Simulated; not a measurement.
# Br2P2Li2, HSE06: a self-consistent calculation at fixed positions

Program: an electronic-structure code (development build), plane waves with its own PAW datasets. The cell is a known structure type with other elements put in, at an estimated volume. It was generated, and needn't be a real material.

## Input

Lengths are in Å, energies in eV and positions fractional. Keys for the starting density, mixing and convergence are left out.

```yaml
crystal:
  lattice:
    - [4.625713, 0.0, 0.0]
    - [0.0, 4.625713, 0.0]
    - [0.0, 0.0, 6.66716]
  atoms:
    - { symbol: Br, position: [0.0, 0.0, 0.0] }
    - { symbol: Br, position: [0.5, 0.5, 0.0] }
    - { symbol: P, position: [0.0, 0.5, 0.7638] }
    - { symbol: P, position: [0.5, 0.0, 0.2362] }
    - { symbol: Li, position: [0.0, 0.0, 0.5] }
    - { symbol: Li, position: [0.5, 0.5, 0.5] }
kpoints:
  mp_grid: { grid: [2, 2, 2], shift: [0, 0, 0] }
magnetization:
  spin_polarized: false
scf:
  occupations: { method: fermi_dirac }
hamiltonian:
  pseudopotentials: { kind: paw }
  xc: hse06
basis:
  ecutwfc: 420
```

## Result

The hybrid ran on the mesh above. Its free energy and density were then corrected to a 4×4×3 mesh, by adding the change that a PBE run showed between the two meshes.

- Free energy: -7487.8492 eV per cell, -1247.9749 eV per atom (its zero depends on the PAW datasets)
- Valence electrons: 30
- k-points at the start of the run: 6
- Spin: not polarised

Electrons near each atom are the smooth valence density's integral over a sphere (radii in Å: Br 1.40, P 1.39, Li 1.40). The spheres may overlap, only waves up to 11 Å⁻¹ are summed, and the values aren't ionic charges.

| Atom | Electrons |
|---|---|
| Br 1 | 5.98 |
| Br 2 | 5.98 |
| P 3 | 3.99 |
| P 4 | 3.99 |
| Li 5 | 2.42 |
| Li 6 | 2.42 |

Long-wave Fourier components of the smooth valence density, as its integral over the cell times exp(-iG·r), in electrons:

| h k l | d, Å | Re | Im |
|---|---|---|---|
| 0 0 1 | 6.667 | 7.27 | 0.00 |
| 0 1 1 | 3.801 | 0.00 | -5.05 |
| 0 1 -1 | 3.801 | 0.00 | 5.05 |
| 1 0 1 | 3.801 | 0.00 | 5.05 |
| 1 0 -1 | 3.801 | 0.00 | -5.05 |
| 0 0 2 | 3.334 | 6.44 | 0.00 |
| 1 1 0 | 3.271 | 6.22 | 0.00 |
| 1 -1 0 | 3.271 | 6.22 | 0.00 |
| 1 1 1 | 2.937 | 1.58 | 0.00 |
| 1 1 -1 | 2.937 | 1.58 | 0.00 |
| 1 -1 1 | 2.937 | 1.58 | 0.00 |
| 1 -1 -1 | 2.937 | 1.58 | 0.00 |
| 0 1 2 | 2.704 | 0.00 | -0.35 |
| 0 1 -2 | 2.704 | 0.00 | 0.35 |

This state isn't known to be the ground state.
